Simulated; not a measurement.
# InBa2Cl6Na, BLYP: a self-consistent calculation at fixed positions

Program: an electronic-structure code (development build), plane waves with its own PAW datasets. The cell is a known structure type with other elements put in, at an estimated volume, with no exact symmetry. It was generated, and needn't be a real material.

## Input

Lengths are in Å, energies in eV and positions fractional. Keys for the starting density, mixing and convergence are left out.

```yaml
crystal:
  lattice:
    - [0.04294761, 5.22563344, 5.06081854]
    - [5.04409449, 0.06710702, 5.03665812]
    - [5.06799789, 5.22537743, 0.04320362]
  atoms:
    - { symbol: In, position: [0.510423, 0.485835, 0.513062] }
    - { symbol: Ba, position: [0.280731, 0.234749, 0.239724] }
    - { symbol: Ba, position: [0.746634, 0.7472, 0.753251] }
    - { symbol: Cl, position: [0.746821, 0.255697, 0.263108] }
    - { symbol: Cl, position: [0.262015, 0.734613, 0.24606] }
    - { symbol: Cl, position: [0.274677, 0.74395, 0.742038] }
    - { symbol: Cl, position: [0.71394, 0.283712, 0.740376] }
    - { symbol: Cl, position: [0.259391, 0.250996, 0.755207] }
    - { symbol: Cl, position: [0.736449, 0.739983, 0.260532] }
    - { symbol: Na, position: [0.016111, 0.012501, 0.980211] }
kpoints:
  mp_grid: { grid: [3, 3, 3], shift: [0.0, 0.0, 0.5] }
magnetization:
  spin_polarized: false
scf:
  occupations: { method: gaussian, width: 0.0833 }
  lower_state_search: "off"
hamiltonian:
  pseudopotentials: { kind: paw }
  xc: blyp
basis:
  ecutwfc: 420
```

## Result

- Free energy: -25561.1071 eV per cell, -2556.1107 eV per atom (its zero depends on the PAW datasets)
- Energy extrapolated to zero smearing: -25561.0934 eV per cell
- Valence electrons: 84
- k-points at the start of the run: 14
- Spin: not polarised

Electrons near each atom are the smooth valence density's integral over a sphere (radii in Å: In 1.40, Ba 1.40, Cl 1.28, Na 1.40). The spheres may overlap, only waves up to 11 Å⁻¹ are summed, and the values aren't ionic charges.

| Atom | Electrons |
|---|---|
| In 1 | 11.93 |
| Ba 2 | 7.30 |
| Ba 3 | 7.30 |
| Cl 4 | 6.31 |
| Cl 5 | 6.25 |
| Cl 6 | 6.31 |
| Cl 7 | 6.38 |
| Cl 8 | 6.32 |
| Cl 9 | 6.30 |
| Na 10 | 8.50 |

Long-wave Fourier components of the smooth valence density, as its integral over the cell times exp(-iG·r), in electrons:

| h k l | d, Å | Re | Im |
|---|---|---|---|
| 1 1 1 | 5.928 | -3.89 | 0.13 |
| 1 0 0 | 5.862 | -8.04 | -0.13 |
| 0 0 1 | 5.861 | -3.42 | 1.84 |
| 0 1 0 | 5.826 | -4.90 | -1.39 |
| 1 0 1 | 5.191 | 16.7 | -3.17 |
| 0 1 1 | 5.034 | 16.7 | -0.81 |
| 1 1 0 | 5.027 | 16.6 | -1.78 |
| 1 1 2 | 3.638 | 16.1 | -1.12 |
| 2 1 1 | 3.635 | 16.0 | -5.59 |
| 1 -1 0 | 3.591 | 16.2 | -3.39 |
| 0 1 -1 | 3.588 | 15.9 | 0.66 |
| 1 2 1 | 3.564 | 15.7 | 0.34 |
| 1 0 -1 | 3.551 | 15.5 | -2.21 |
| 2 1 2 | 3.136 | -1.29 | 1.67 |

This state isn't known to be the ground state.
